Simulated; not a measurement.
# Ba6As8Li8, r2SCAN: a self-consistent calculation at fixed positions

Program: an electronic-structure code (development build), plane waves with its own PAW datasets. The cell is strained, with displaced atoms. It was generated, and needn't be a real material.

## Input

Lengths are in Å, energies in eV and positions fractional. Keys for the starting density, mixing and convergence are left out.

```yaml
crystal:
  lattice:
    - [4.629767, 7.063161, 0.002776]
    - [4.629535, -7.063008, -0.003157]
    - [2.315201, 3.528346, -7.703443]
  atoms:
    - { symbol: Ba, position: [0.009583, 0.001874, 0.981772] }
    - { symbol: Ba, position: [0.504931, 0.494042, 0.004874] }
    - { symbol: Ba, position: [0.897893, 0.238104, 0.726956] }
    - { symbol: Ba, position: [0.38967, 0.752087, 0.736388] }
    - { symbol: Ba, position: [0.617061, 0.256815, 0.269137] }
    - { symbol: Ba, position: [0.11621, 0.753213, 0.254224] }
    - { symbol: As, position: [0.089667, 0.402148, 0.983458] }
    - { symbol: As, position: [0.596939, 0.925679, 0.003176] }
    - { symbol: As, position: [0.419021, 0.097683, 0.991501] }
    - { symbol: As, position: [0.916566, 0.590809, 0.016798] }
    - { symbol: As, position: [0.205247, 0.992533, 0.574335] }
    - { symbol: As, position: [0.716668, 0.513823, 0.57218] }
    - { symbol: As, position: [0.781333, 0.001471, 0.421825] }
    - { symbol: As, position: [0.278795, 0.492012, 0.412849] }
    - { symbol: Li, position: [0.953101, 0.333071, 0.361714] }
    - { symbol: Li, position: [0.469416, 0.850776, 0.351063] }
    - { symbol: Li, position: [0.159331, 0.152235, 0.357473] }
    - { symbol: Li, position: [0.673348, 0.659795, 0.346105] }
    - { symbol: Li, position: [0.529283, 0.148606, 0.640969] }
    - { symbol: Li, position: [0.034269, 0.654897, 0.628332] }
    - { symbol: Li, position: [0.321468, 0.347305, 0.649559] }
    - { symbol: Li, position: [0.825156, 0.839467, 0.648525] }
kpoints:
  mp_grid: { grid: [3, 3, 3], shift: [0.0, 0.0, 0.0] }
magnetization:
  spin_polarized: false
scf:
  occupations: { method: cold, width: 0.032 }
  lower_state_search: "off"
hamiltonian:
  pseudopotentials: { kind: paw }
  xc: r2scan
basis:
  ecutwfc: 500
```

## Result

- Free energy: -76368.2429 eV per cell, -3471.2838 eV per atom (its zero depends on the PAW datasets)
- Energy extrapolated to zero smearing: -76368.2429 eV per cell
- Valence electrons: 204
- k-points at the start of the run: 14
- Spin: not polarised

Electrons near each atom are the smooth valence density's integral over a sphere (radii in Å: Ba 1.40, As 1.40, Li 1.40). The spheres may overlap, only waves up to 11 Å⁻¹ are summed, and the values aren't ionic charges.

| Atom | Electrons |
|---|---|
| Ba 1 | 7.43 |
| Ba 2 | 7.41 |
| Ba 3 | 7.44 |
| Ba 4 | 7.42 |
| Ba 5 | 7.43 |
| Ba 6 | 7.43 |
| As 7 | 14.20 |
| As 8 | 14.16 |
| As 9 | 14.16 |
| As 10 | 14.20 |
| As 11 | 14.16 |
| As 12 | 14.14 |
| As 13 | 14.16 |
| As 14 | 14.14 |
| Li 15 | 2.72 |
| Li 16 | 2.69 |
| Li 17 | 2.71 |
| Li 18 | 2.70 |
| Li 19 | 2.69 |
| Li 20 | 2.71 |
| Li 21 | 2.68 |
| Li 22 | 2.73 |

Long-wave Fourier components of the smooth valence density, as its integral over the cell times exp(-iG·r), in electrons:

| h k l | d, Å | Re | Im |
|---|---|---|---|
| 0 1 0 | 7.744 | 1.64 | -1.58 |
| 0 0 1 | 7.705 | 6.16 | -0.57 |
| 1 0 0 | 6.921 | 1.89 | 0.69 |
| 1 0 1 | 6.918 | 0.85 | 0.30 |
| 1 -1 0 | 6.423 | -12.0 | 0.56 |
| 1 -1 1 | 6.419 | -15.4 | 1.04 |
| 0 1 1 | 5.463 | 1.24 | 0.47 |
| 0 1 -1 | 5.460 | -0.72 | -5.05 |
| 1 1 1 | 4.434 | -15.4 | 2.86 |
| 1 1 0 | 4.434 | -19.9 | 2.25 |
| 1 0 -1 | 4.281 | -3.02 | -1.56 |
| 1 0 2 | 4.280 | 4.64 | 1.06 |
| 2 -1 1 | 4.197 | -4.07 | 0.66 |
| 1 -1 -1 | 4.156 | -28.0 | -1.91 |

This state isn't known to be the ground state.
